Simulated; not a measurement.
# Be4Te4, a composed functional: a self-consistent calculation at fixed positions

Program: an electronic-structure code (development build), plane waves with its own PAW datasets. The cell is strained, with displaced atoms. It was generated, and needn't be a real material.

## Input

Lengths are in Å, energies in eV and positions fractional. Keys for the starting density, mixing and convergence are left out.

```yaml
crystal:
  lattice:
    - [-5.522197, -0.025822, 0.045979]
    - [-0.045979, -0.025225, 5.548276]
    - [2.763931, 5.444898, 2.725924]
  atoms:
    - { symbol: Be, position: [0.01, 0.049407, 0.003553] }
    - { symbol: Be, position: [0.51565, 0.480064, 0.005413] }
    - { symbol: Be, position: [0.735754, 0.733412, 0.484483] }
    - { symbol: Be, position: [0.257831, 0.236156, 0.512899] }
    - { symbol: Te, position: [0.917958, 0.107002, 0.248844] }
    - { symbol: Te, position: [0.362086, 0.632482, 0.214475] }
    - { symbol: Te, position: [0.589762, 0.865974, 0.745156] }
    - { symbol: Te, position: [0.131889, 0.381885, 0.758977] }
kpoints:
  mp_grid: { grid: [4, 4, 4], shift: [0.5, 0.0, 0.5] }
magnetization:
  spin_polarized: false
scf:
  occupations: { method: cold, width: 0.1079 }
  lower_state_search: "off"
hamiltonian:
  pseudopotentials: { kind: paw }
  xc: { exchange: r2scan, correlation: pbesol }
basis:
  ecutwfc: 500
```

## Result

- Free energy: -28395.3457 eV per cell, -3549.4182 eV per atom (its zero depends on the PAW datasets)
- Energy extrapolated to zero smearing: -28395.3457 eV per cell
- Valence electrons: 72
- k-points at the start of the run: 32
- Spin: not polarised

Electrons near each atom are the smooth valence density's integral over a sphere (radii in Å: Be 1.31, Te 1.40). The spheres may overlap, only waves up to 11 Å⁻¹ are summed, and the values aren't ionic charges.

| Atom | Electrons |
|---|---|
| Be 1 | 2.36 |
| Be 2 | 2.20 |
| Be 3 | 1.88 |
| Be 4 | 2.12 |
| Te 5 | 14.48 |
| Te 6 | 14.36 |
| Te 7 | 14.37 |
| Te 8 | 14.44 |

Long-wave Fourier components of the smooth valence density, as its integral over the cell times exp(-iG·r), in electrons:

| h k l | d, Å | Re | Im |
|---|---|---|---|
| 0 0 1 | 5.444 | 3.41 | 0.21 |
| 0 1 0 | 4.961 | 0.44 | 1.88 |
| 1 0 -1 | 4.943 | -0.35 | 2.44 |
| 0 1 1 | 4.925 | -2.11 | -1.68 |
| 1 0 0 | 4.906 | 0.50 | -5.99 |
| 1 1 0 | 3.946 | 0.32 | -4.13 |
| 1 -1 -1 | 3.881 | 0.79 | 7.82 |
| 1 1 -1 | 3.215 | 4.01 | 39.4 |
| 1 1 1 | 3.175 | 5.16 | -38.7 |
| 1 -1 -2 | 3.161 | -2.24 | -38.1 |
| 1 -1 0 | 3.160 | 3.38 | 38.5 |
| 0 1 -1 | 3.050 | -2.33 | 2.56 |
| 1 0 -2 | 3.046 | 0.96 | 0.01 |
| 0 1 2 | 3.025 | 2.83 | 0.01 |

This state isn't known to be the ground state.
